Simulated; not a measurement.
# RbDyCs2F6, r2SCAN: a self-consistent calculation at fixed positions

Program: an electronic-structure code (development build), plane waves with its own PAW datasets. The cell is strained, with displaced atoms. It was generated, and needn't be a real material.

## Input

Lengths are in Å, energies in eV and positions fractional. Keys for the starting density, mixing and convergence are left out.

```yaml
crystal:
  lattice:
    - [-0.011023, 4.631022, 4.63464]
    - [4.671127, -0.025852, 4.649469]
    - [4.774719, 4.749444, -0.129444]
  atoms:
    - { symbol: Rb, position: [0.502966, 0.477742, 0.502182] }
    - { symbol: Dy, position: [0.00615, 0.017824, 0.99895] }
    - { symbol: Cs, position: [0.239181, 0.25589, 0.250711] }
    - { symbol: Cs, position: [0.754154, 0.739917, 0.759002] }
    - { symbol: F, position: [0.762574, 0.233002, 0.227691] }
    - { symbol: F, position: [0.226099, 0.797728, 0.21512] }
    - { symbol: F, position: [0.256242, 0.787657, 0.768172] }
    - { symbol: F, position: [0.797832, 0.186272, 0.787509] }
    - { symbol: F, position: [0.231105, 0.217945, 0.754573] }
    - { symbol: F, position: [0.755721, 0.784683, 0.233575] }
kpoints:
  mp_grid: { grid: [4, 4, 3], shift: [0.0, 0.0, 0.0] }
magnetization:
  spin_polarized: false
scf:
  occupations: { method: fermi_dirac }
  lower_state_search: standard
hamiltonian:
  pseudopotentials: { kind: paw }
  xc: r2scan
total_charge: 2
basis:
  ecutwfc: 500
```

## Result

- Free energy: -30144.5820 eV per cell, -3014.4582 eV per atom (its zero depends on the PAW datasets)
- Energy extrapolated to zero smearing: -30144.4616 eV per cell
- Valence electrons: 87
- k-points at the start of the run: 26
- Spin: not polarised

Electrons near each atom are the smooth valence density's integral over a sphere (radii in Å: Rb 1.40, Dy 1.40, Cs 1.40, F 0.96). The spheres may overlap, only waves up to 11 Å⁻¹ are summed, and the values aren't ionic charges.

| Atom | Electrons |
|---|---|
| Rb 1 | 7.48 |
| Dy 2 | 18.06 |
| Cs 3 | 6.62 |
| Cs 4 | 6.62 |
| F 5 | 6.66 |
| F 6 | 6.65 |
| F 7 | 6.59 |
| F 8 | 6.67 |
| F 9 | 6.68 |
| F 10 | 6.57 |

Long-wave Fourier components of the smooth valence density, as its integral over the cell times exp(-iG·r), in electrons:

| h k l | d, Å | Re | Im |
|---|---|---|---|
| 0 0 1 | 5.577 | 15.5 | 0.21 |
| 0 1 0 | 5.417 | 18.5 | -2.72 |
| 1 0 0 | 5.393 | 14.4 | -0.69 |
| 1 1 1 | 5.377 | 17.1 | -3.33 |
| 0 1 1 | 4.727 | 23.9 | 0.87 |
| 1 1 0 | 4.704 | 23.7 | -4.27 |
| 1 0 1 | 4.701 | 25.0 | 0.79 |
| 0 1 -1 | 3.377 | 16.1 | -1.49 |
| 1 0 -1 | 3.375 | 14.1 | -0.25 |
| 1 1 2 | 3.365 | 15.2 | 1.14 |
| 1 -1 0 | 3.302 | 15.4 | 1.99 |
| 1 2 1 | 3.295 | 15.0 | -0.76 |
| 2 1 1 | 3.276 | 13.8 | -3.73 |
| 0 1 2 | 2.890 | 3.88 | -1.42 |

This state isn't known to be the ground state.
